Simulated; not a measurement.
# O6Ho2B2, r2SCAN: a self-consistent calculation at fixed positions

Program: an electronic-structure code (development build), plane waves with its own PAW datasets. The cell is a known structure type with other elements put in, at an estimated volume. It was generated, and needn't be a real material.

## Input

Lengths are in Å, energies in eV and positions fractional. Keys for the starting density, mixing and convergence are left out.

```yaml
crystal:
  lattice:
    - [2.545149, 4.408323, 0.0]
    - [-2.545149, 4.408323, 0.0]
    - [-2.545149, 1.469437, 5.328188]
  atoms:
    - { symbol: O, position: [0.9497, 0.5, 0.75] }
    - { symbol: O, position: [0.5503, 0.1997, 0.75] }
    - { symbol: O, position: [0.25, 0.8003, 0.75] }
    - { symbol: O, position: [0.0503, 0.5, 0.25] }
    - { symbol: O, position: [0.4497, 0.8003, 0.25] }
    - { symbol: O, position: [0.75, 0.1997, 0.25] }
    - { symbol: Ho, position: [0.0, 0.0, 0.0] }
    - { symbol: Ho, position: [0.5, 0.0, 0.5] }
    - { symbol: B, position: [0.25, 0.5, 0.75] }
    - { symbol: B, position: [0.75, 0.5, 0.25] }
kpoints:
  mp_grid: { grid: [4, 5, 4], shift: [0.5, 0.5, 0.5] }
magnetization:
  spin_polarized: false
scf:
  occupations: { method: fermi_dirac }
  lower_state_search: standard
hamiltonian:
  pseudopotentials: { kind: paw }
  xc: r2scan
basis:
  ecutwfc: 500
```

## Result

- Free energy: -26393.8309 eV per cell, -2639.3831 eV per atom (its zero depends on the PAW datasets)
- Energy extrapolated to zero smearing: -26393.4774 eV per cell
- Valence electrons: 84
- k-points at the start of the run: 40
- Spin: not polarised

Electrons near each atom are the smooth valence density's integral over a sphere (radii in Å: O 0.95, Ho 1.40, B 1.15). The spheres may overlap, only waves up to 11 Å⁻¹ are summed, and the values aren't ionic charges.

| Atom | Electrons |
|---|---|
| O 1 | 5.81 |
| O 2 | 5.81 |
| O 3 | 5.81 |
| O 4 | 5.81 |
| O 5 | 5.81 |
| O 6 | 5.81 |
| Ho 7 | 19.03 |
| Ho 8 | 19.03 |
| B 9 | 3.68 |
| B 10 | 3.68 |

Long-wave Fourier components of the smooth valence density, as its integral over the cell times exp(-iG·r), in electrons:

| h k l | d, Å | Re | Im |
|---|---|---|---|
| 0 1 0 | 3.860 | 24.1 | 0.00 |
| 1 0 -1 | 3.860 | 24.1 | 0.00 |
| 1 1 1 | 3.860 | 24.1 | 0.00 |
| 0 1 2 | 2.961 | 32.2 | 0.00 |
| 1 0 1 | 2.961 | 32.2 | 0.00 |
| 1 1 -1 | 2.961 | 32.2 | 0.00 |
| 0 0 2 | 2.664 | -2.04 | 0.00 |
| 1 2 1 | 2.545 | 13.9 | 0.00 |
| 1 -1 -1 | 2.545 | 13.9 | 0.00 |
| 2 1 0 | 2.545 | 13.9 | 0.00 |
| 1 2 2 | 2.297 | -18.1 | 0.00 |
| 1 -1 0 | 2.297 | -18.1 | 0.00 |
| 1 -1 -2 | 2.297 | 18.1 | 0.00 |
| 1 2 0 | 2.297 | 18.1 | 0.00 |

This state isn't known to be the ground state.
